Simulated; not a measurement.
# CrS2Li, PBE: a self-consistent calculation at fixed positions

Program: an electronic-structure code (development build), plane waves with its own PAW datasets. The cell is strained, with displaced atoms. It was generated, and needn't be a real material.

## Input

Lengths are in Å, energies in eV and positions fractional. Keys for the starting density, mixing and convergence are left out.

```yaml
crystal:
  lattice:
    - [1.727346, 3.014958, 2.3e-05]
    - [-1.698007, 2.998019, 0.007514]
    - [-0.013047, 0.00758, 6.051124]
  atoms:
    - { symbol: Cr, position: [0.904278, 0.01923, 0.97373] }
    - { symbol: S, position: [0.358466, 0.268357, 0.19716] }
    - { symbol: S, position: [0.763055, 0.670201, 0.774332] }
    - { symbol: Li, position: [0.037771, 0.962124, 0.507973] }
kpoints:
  mp_grid: { grid: [6, 6, 3], shift: [0.5, 0.5, 0.5] }
magnetization:
  spin_polarized: false
scf:
  occupations: { method: fermi_dirac }
  lower_state_search: "off"
hamiltonian:
  pseudopotentials: { kind: paw }
  xc: pbe
basis:
  ecutwfc: 420
```

## Result

- Free energy: -5388.2676 eV per cell, -1347.0669 eV per atom (its zero depends on the PAW datasets)
- Energy extrapolated to zero smearing: -5388.1914 eV per cell
- Valence electrons: 29
- k-points at the start of the run: 54
- Spin: not polarised

Electrons near each atom are the smooth valence density's integral over a sphere (radii in Å: Cr 1.40, S 1.32, Li 1.40). The spheres may overlap, only waves up to 11 Å⁻¹ are summed, and the values aren't ionic charges.

| Atom | Electrons |
|---|---|
| Cr 1 | 14.11 |
| S 2 | 5.47 |
| S 3 | 5.77 |
| Li 4 | 2.73 |

Long-wave Fourier components of the smooth valence density, as the integral over the cell of the density times exp(-iG·r), in electrons:

| h k l | d, Å | Re | Im |
|---|---|---|---|
| 0 0 1 | 6.051 | 12.2 | 2.38 |
| 0 0 2 | 3.026 | 6.04 | 2.03 |
| 1 1 0 | 3.006 | 5.85 | 5.26 |
| 1 0 0 | 2.989 | 8.06 | 5.55 |
| 0 1 0 | 2.964 | 9.53 | -0.97 |
| 1 1 1 | 2.695 | 6.65 | 5.21 |
| 1 1 -1 | 2.690 | 3.48 | 3.59 |
| 1 0 -1 | 2.683 | 9.43 | 2.38 |
| 1 0 1 | 2.677 | 0.47 | 7.84 |
| 0 1 1 | 2.667 | 2.93 | -1.10 |
| 0 1 -1 | 2.656 | 10.1 | -2.59 |
| 1 1 2 | 2.135 | 8.40 | 4.91 |
| 1 1 -2 | 2.130 | 9.38 | 0.92 |
| 1 0 -2 | 2.129 | 9.61 | 0.85 |

This state isn't known to be the ground state. Spin polarisation was switched off, and a magnetic state may lie much lower.
